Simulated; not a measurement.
# S4GeHgCu2, PBE with spin-orbit coupling: a self-consistent calculation at fixed positions

Program: an electronic-structure code (development build), plane waves with its own PAW datasets. The cell is strained, with displaced atoms. It was generated, and needn't be a real material.

## Input

Lengths are in Å, energies in eV and positions fractional. Keys for the starting density, mixing and convergence are left out.

```yaml
crystal:
  lattice:
    - [-0.001167, 5.521163, 0.001278]
    - [5.519894, -0.001167, -0.017296]
    - [2.775978, 2.75877, -5.274733]
  atoms:
    - { symbol: S, position: [0.400638, 0.399677, 0.736796] }
    - { symbol: S, position: [0.603811, 0.135208, 0.263929] }
    - { symbol: S, position: [0.849608, 0.854762, 0.74256] }
    - { symbol: S, position: [0.133185, 0.602549, 0.265516] }
    - { symbol: Ge, position: [0.504573, 0.515329, 0.992959] }
    - { symbol: Hg, position: [0.001614, 0.999978, 0.987133] }
    - { symbol: Cu, position: [0.761372, 0.251356, 0.49823], spin: 1, spin_axis: [0.42265, 0.42003, -0.80309] }
    - { symbol: Cu, position: [0.238824, 0.754457, 0.495056], spin: 1, spin_axis: [0.42265, 0.42003, -0.80309] }
kpoints:
  mp_grid: { grid: [4, 4, 4], shift: [0.0, 0.0, 0.0] }
magnetization:
  noncollinear: true
  spin_orbit: true
scf:
  occupations: { method: fermi_dirac, width: 0.0243 }
hamiltonian:
  pseudopotentials: { kind: paw_fr }
  xc: pbe
basis:
  ecutwfc: 420
```

## Result

- Free energy: -35010.6342 eV per cell, -4376.3293 eV per atom (its zero depends on the PAW datasets)
- Energy extrapolated to zero smearing: -35010.6336 eV per cell
- Valence electrons: 96
- k-points at the start of the run: 64
- Spin: spinor wavefunctions, with every site's spin moment under 0.01 μB

Electrons near each atom are the smooth valence density's integral over a sphere (radii in Å: S 1.32, Ge 1.40, Hg 1.40, Cu 1.40). The spheres may overlap, only waves up to 11 Å⁻¹ are summed, and the values aren't ionic charges.

| Atom | Electrons |
|---|---|
| S 1 | 5.41 |
| S 2 | 5.39 |
| S 3 | 5.55 |
| S 4 | 5.46 |
| Ge 5 | 13.28 |
| Hg 6 | 18.68 |
| Cu 7 | 18.75 |
| Cu 8 | 18.71 |

Long-wave Fourier components of the smooth valence density, as its integral over the cell times exp(-iG·r), in electrons:

| h k l | d, Å | Re | Im |
|---|---|---|---|
| 0 0 1 | 5.267 | -7.10 | 1.16 |
| 0 1 1 | 4.902 | 3.37 | 1.75 |
| 1 0 0 | 4.891 | 5.54 | 0.56 |
| 1 0 1 | 4.889 | 0.53 | 0.62 |
| 0 1 0 | 4.877 | 3.59 | 1.32 |
| 1 -1 0 | 3.904 | -6.28 | 0.09 |
| 1 1 1 | 3.903 | -6.18 | -0.34 |
| 1 -1 -1 | 3.144 | 52.6 | -12.2 |
| 1 1 2 | 3.142 | 52.2 | -8.71 |
| 1 1 0 | 3.130 | 51.8 | 9.01 |
| 1 -1 1 | 3.129 | 52.2 | 14.2 |
| 0 1 2 | 2.971 | 3.25 | 2.01 |
| 1 0 -1 | 2.963 | 2.17 | -0.05 |
| 1 0 2 | 2.962 | 6.31 | 1.33 |

This state isn't known to be the ground state.
